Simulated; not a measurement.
# ZrRb2Cl6, r2SCAN: a self-consistent calculation at fixed positions

Program: an electronic-structure code (development build), plane waves with its own PAW datasets. The cell is strained, with displaced atoms. It was generated, and needn't be a real material.

## Input

Lengths are in Å, energies in eV and positions fractional. Keys for the starting density, mixing and convergence are left out.

```yaml
crystal:
  lattice:
    - [-0.007261, 5.452602, 5.299836]
    - [5.342554, 0.010678, 5.281898]
    - [5.13076, 5.22287, 0.222472]
  atoms:
    - { symbol: Zr, position: [0.010052, 0.965969, 0.028753] }
    - { symbol: Rb, position: [0.270761, 0.219371, 0.209298] }
    - { symbol: Rb, position: [0.775504, 0.689092, 0.769444] }
    - { symbol: Cl, position: [0.738828, 0.273196, 0.240687] }
    - { symbol: Cl, position: [0.236145, 0.753401, 0.235907] }
    - { symbol: Cl, position: [0.292313, 0.738495, 0.768011] }
    - { symbol: Cl, position: [0.742907, 0.225984, 0.816857] }
    - { symbol: Cl, position: [0.265399, 0.275108, 0.73347] }
    - { symbol: Cl, position: [0.759836, 0.776191, 0.251204] }
kpoints:
  mp_grid: { grid: [3, 3, 3], shift: [0.0, 0.0, 0.5] }
magnetization:
  spin_polarized: false
scf:
  occupations: { method: cold, width: 0.0633 }
  lower_state_search: "off"
hamiltonian:
  pseudopotentials: { kind: paw }
  xc: r2scan
basis:
  ecutwfc: 500
```

## Result

- Free energy: -17271.1737 eV per cell, -1919.0193 eV per atom (its zero depends on the PAW datasets)
- Energy extrapolated to zero smearing: -17271.1737 eV per cell
- Valence electrons: 72
- k-points at the start of the run: 14
- Spin: not polarised

Electrons near each atom are the smooth valence density's integral over a sphere (radii in Å: Zr 1.40, Rb 1.40, Cl 1.28). The spheres may overlap, only waves up to 11 Å⁻¹ are summed, and the values aren't ionic charges.

| Atom | Electrons |
|---|---|
| Zr 1 | 9.88 |
| Rb 2 | 7.44 |
| Rb 3 | 7.44 |
| Cl 4 | 6.19 |
| Cl 5 | 6.29 |
| Cl 6 | 6.21 |
| Cl 7 | 6.24 |
| Cl 8 | 6.18 |
| Cl 9 | 6.30 |

Long-wave Fourier components of the smooth valence density, as the integral over the cell of the density times exp(-iG·r), in electrons:

| h k l | d, Å | Re | Im |
|---|---|---|---|
| 1 0 0 | 6.152 | 7.74 | -0.39 |
| 1 1 1 | 6.148 | 12.5 | -1.20 |
| 0 1 0 | 6.129 | 7.74 | 1.41 |
| 0 0 1 | 5.806 | 15.1 | -1.86 |
| 1 0 1 | 5.324 | 7.24 | -1.80 |
| 0 1 1 | 5.234 | 7.51 | -5.97 |
| 1 1 0 | 5.172 | 7.13 | 2.16 |
| 1 -1 0 | 3.815 | 7.57 | -5.22 |
| 2 1 1 | 3.800 | 8.29 | -0.02 |
| 1 2 1 | 3.756 | 7.83 | 11.7 |
| 1 1 2 | 3.655 | 8.76 | 3.17 |
| 0 1 -1 | 3.626 | 7.92 | 4.75 |
| 1 0 -1 | 3.606 | 7.48 | 2.45 |
| 2 0 1 | 3.266 | -1.32 | -0.76 |

This state isn't known to be the ground state.
